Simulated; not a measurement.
# CuF3K, r2SCAN: a self-consistent calculation at fixed positions

Program: an electronic-structure code (development build), plane waves with its own PAW datasets. The cell is a known structure type with other elements put in, at an estimated volume. It was generated, and needn't be a real material.

## Input

Lengths are in Å, energies in eV and positions fractional. Keys for the starting density, mixing and convergence are left out.

```yaml
crystal:
  lattice:
    - [4.04358592, 0.0, 0.0]
    - [0.0, 4.04358592, 0.0]
    - [0.0, 0.0, 4.04358592]
  atoms:
    - { symbol: Cu, position: [0.0, 0.0, 0.0], spin: 1.0 }
    - { symbol: F, position: [0.5, 0.0, 0.0] }
    - { symbol: F, position: [0.0, 0.5, 0.0] }
    - { symbol: F, position: [0.0, 0.0, 0.5] }
    - { symbol: K, position: [0.5, 0.5, 0.5] }
kpoints:
  mp_grid: { grid: [5, 5, 5], shift: [0.0, 0.0, 0.0] }
magnetization:
  spin_polarized: true
scf:
  occupations: { method: fermi_dirac }
hamiltonian:
  pseudopotentials: { kind: paw }
  xc: r2scan
basis:
  ecutwfc: 500
```

## Result

- Free energy: -10606.1257 eV per cell, -2121.2251 eV per atom (its zero depends on the PAW datasets)
- Energy extrapolated to zero smearing: -10606.1067 eV per cell
- Valence electrons: 49
- k-points at the start of the run: 10
- Spin: collinear
- Total spin moment of the cell: about 1.0 μB

Electrons near each atom are the smooth valence density's integral over a sphere (radii in Å: Cu 1.40, F 0.96, K 1.40). The spheres may overlap, only waves up to 11 Å⁻¹ are summed, and the values aren't ionic charges. The spin moments are the program's own, from other spheres that don't overlap.

| Atom | Electrons | Spin moment, μB |
|---|---|---|
| Cu 1 | 18.68 | 0.77 |
| F 2 | 6.74 | 0.08 |
| F 3 | 6.74 | 0.08 |
| F 4 | 6.74 | 0.08 |
| K 5 | 7.86 | 0.00 |

Long-wave Fourier components of the smooth valence density, as the integral over the cell of the density times exp(-iG·r), in electrons:

| h k l | d, Å | Re | Im |
|---|---|---|---|
| 0 0 1 | 4.044 | 15.9 | 0.00 |
| 0 1 0 | 4.044 | 15.9 | 0.00 |
| 1 0 0 | 4.044 | 15.9 | 0.00 |
| 0 1 1 | 2.859 | 13.5 | 0.00 |
| 0 1 -1 | 2.859 | 13.5 | 0.00 |
| 1 0 1 | 2.859 | 13.5 | 0.00 |
| 1 0 -1 | 2.859 | 13.5 | 0.00 |
| 1 1 0 | 2.859 | 13.5 | 0.00 |
| 1 -1 0 | 2.859 | 13.5 | 0.00 |
| 1 1 1 | 2.335 | -5.06 | 0.00 |
| 1 1 -1 | 2.335 | -5.06 | 0.00 |
| 1 -1 1 | 2.335 | -5.06 | 0.00 |
| 1 -1 -1 | 2.335 | -5.06 | 0.00 |
| 0 0 2 | 2.022 | 26.6 | 0.00 |

This state isn't known to be the ground state.
